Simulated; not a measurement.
# SrTiO3, a composed functional: a self-consistent calculation at fixed positions

Program: an electronic-structure code (development build), plane waves with its own PAW datasets. The cell is a known structure type with other elements put in, at an estimated volume. It was generated, and needn't be a real material.

## Input

Lengths are in Å, energies in eV and positions fractional. Keys for the starting density, mixing and convergence are left out.

```yaml
crystal:
  lattice:
    - [3.918469, 0.0, 0.0]
    - [0.0, 3.918469, 0.0]
    - [0.0, 0.0, 3.918469]
  atoms:
    - { symbol: Sr, position: [0.0, 0.0, 0.0], spin: 0.0 }
    - { symbol: Ti, position: [0.5, 0.5, 0.5], spin: 1.0 }
    - { symbol: O, position: [0.5, 0.5, 0.0], spin: 0.0 }
    - { symbol: O, position: [0.0, 0.5, 0.5], spin: 0.0 }
    - { symbol: O, position: [0.5, 0.0, 0.5], spin: 0.0 }
kpoints:
  mp_grid: { grid: [3, 3, 3], shift: [0, 0, 0] }
magnetization:
  spin_polarized: true
scf:
  occupations: { method: fermi_dirac }
hamiltonian:
  pseudopotentials: { kind: paw }
  xc: { preset: r2scan0, exx: 0.211 }
basis:
  ecutwfc: 500
```

## Result

The hybrid ran on the mesh above. Its free energy and density were then corrected to a 5×5×5 mesh, by adding the change that an r2SCAN run showed between the two meshes.

- Free energy: -7772.3656 eV per cell, -1554.4731 eV per atom (its zero depends on the PAW datasets)
- Valence electrons: 40
- k-points at the start of the run: 4
- Spin: collinear, with every site's spin moment under 0.01 μB

Electrons near each atom are the smooth valence density's integral over a sphere (radii in Å: Sr 1.40, Ti 1.40, O 0.95). The spheres may overlap, only waves up to 11 Å⁻¹ are summed, and the values aren't ionic charges.

| Atom | Electrons |
|---|---|
| Sr 1 | 8.02 |
| Ti 2 | 11.89 |
| O 3 | 5.80 |
| O 4 | 5.80 |
| O 5 | 5.80 |

Long-wave Fourier components of the smooth valence density, as its integral over the cell times exp(-iG·r), in electrons:

| h k l | d, Å | Re | Im |
|---|---|---|---|
| 0 0 1 | 3.918 | -7.59 | 0.00 |
| 0 1 0 | 3.918 | -7.59 | 0.00 |
| 1 0 0 | 3.918 | -7.59 | 0.00 |
| 0 1 1 | 2.771 | 6.47 | 0.00 |
| 0 1 -1 | 2.771 | 6.47 | 0.00 |
| 1 0 1 | 2.771 | 6.47 | 0.00 |
| 1 0 -1 | 2.771 | 6.47 | 0.00 |
| 1 1 0 | 2.771 | 6.47 | 0.00 |
| 1 -1 0 | 2.771 | 6.47 | 0.00 |
| 1 1 1 | 2.262 | 8.32 | 0.00 |
| 1 1 -1 | 2.262 | 8.32 | 0.00 |
| 1 -1 1 | 2.262 | 8.32 | 0.00 |
| 1 -1 -1 | 2.262 | 8.32 | 0.00 |
| 0 0 2 | 1.959 | 15.7 | 0.00 |

This state isn't known to be the ground state. A hybrid can settle in a wrong state on a partly filled d or f shell, so these values are doubtful.
